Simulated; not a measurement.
# Ag5, r2SCAN: a self-consistent calculation at fixed positions

Program: an electronic-structure code (development build), plane waves with its own PAW datasets. The cell is a crystal's, with a point defect. It was generated, and needn't be a real material.

## Input

Lengths are in Å, energies in eV and positions fractional. Keys for the starting density, mixing and convergence are left out.

```yaml
crystal:
  lattice:
    - [5.764416, 0.016548, -0.100308]
    - [-2.867877, 4.95127, 0.059531]
    - [-0.081456, 0.008792, 4.593533]
  atoms:
    - { symbol: Ag, position: [0.478399, 0.011707, 0.504756] }
    - { symbol: Ag, position: [0.466019, 0.504314, 0.496202] }
    - { symbol: Ag, position: [0.999983, 0.507467, 0.484612] }
    - { symbol: Ag, position: [0.33034, 0.696139, 0.010671] }
    - { symbol: Ag, position: [0.624154, 0.330587, 0.996775] }
kpoints:
  mp_grid: { grid: [4, 4, 4], shift: [0.5, 0.0, 0.5] }
magnetization:
  spin_polarized: false
scf:
  occupations: { method: fermi_dirac, width: 0.1388 }
  lower_state_search: "off"
hamiltonian:
  pseudopotentials: { kind: paw }
  xc: r2scan
basis:
  ecutwfc: 500
```

## Result

- Free energy: -38017.9122 eV per cell, -7603.5824 eV per atom (its zero depends on the PAW datasets)
- Energy extrapolated to zero smearing: -38017.8759 eV per cell
- Valence electrons: 95
- k-points at the start of the run: 32
- Spin: not polarised

Electrons near each atom are the smooth valence density's integral over a sphere (radii in Å: Ag 1.40). The spheres may overlap, only waves up to 11 Å⁻¹ are summed, and the values aren't ionic charges.

| Atom | Electrons |
|---|---|
| Ag 1 | 18.08 |
| Ag 2 | 18.07 |
| Ag 3 | 18.03 |
| Ag 4 | 18.04 |
| Ag 5 | 18.00 |

Long-wave Fourier components of the smooth valence density, as its integral over the cell times exp(-iG·r), in electrons:

| h k l | d, Å | Re | Im |
|---|---|---|---|
| 1 0 0 | 4.995 | -35.0 | -8.42 |
| 1 -1 0 | 4.970 | -31.4 | -3.75 |
| 0 1 0 | 4.960 | -29.4 | 1.12 |
| 0 0 1 | 4.591 | -15.7 | -2.17 |
| 1 0 -1 | 3.429 | -1.99 | 3.62 |
| 1 -1 -1 | 3.428 | -0.10 | -3.92 |
| 0 1 1 | 3.376 | 3.73 | 3.12 |
| 0 1 -1 | 3.363 | 1.30 | -1.33 |
| 1 0 1 | 3.333 | -3.97 | 1.26 |
| 1 -1 1 | 3.319 | 2.00 | -1.59 |
| 2 -1 0 | 2.881 | 11.0 | 7.01 |
| 1 1 0 | 2.875 | 11.5 | 3.53 |
| 1 -2 0 | 2.861 | 11.9 | 1.96 |
| 2 0 0 | 2.497 | 25.5 | 5.73 |

This state isn't known to be the ground state.
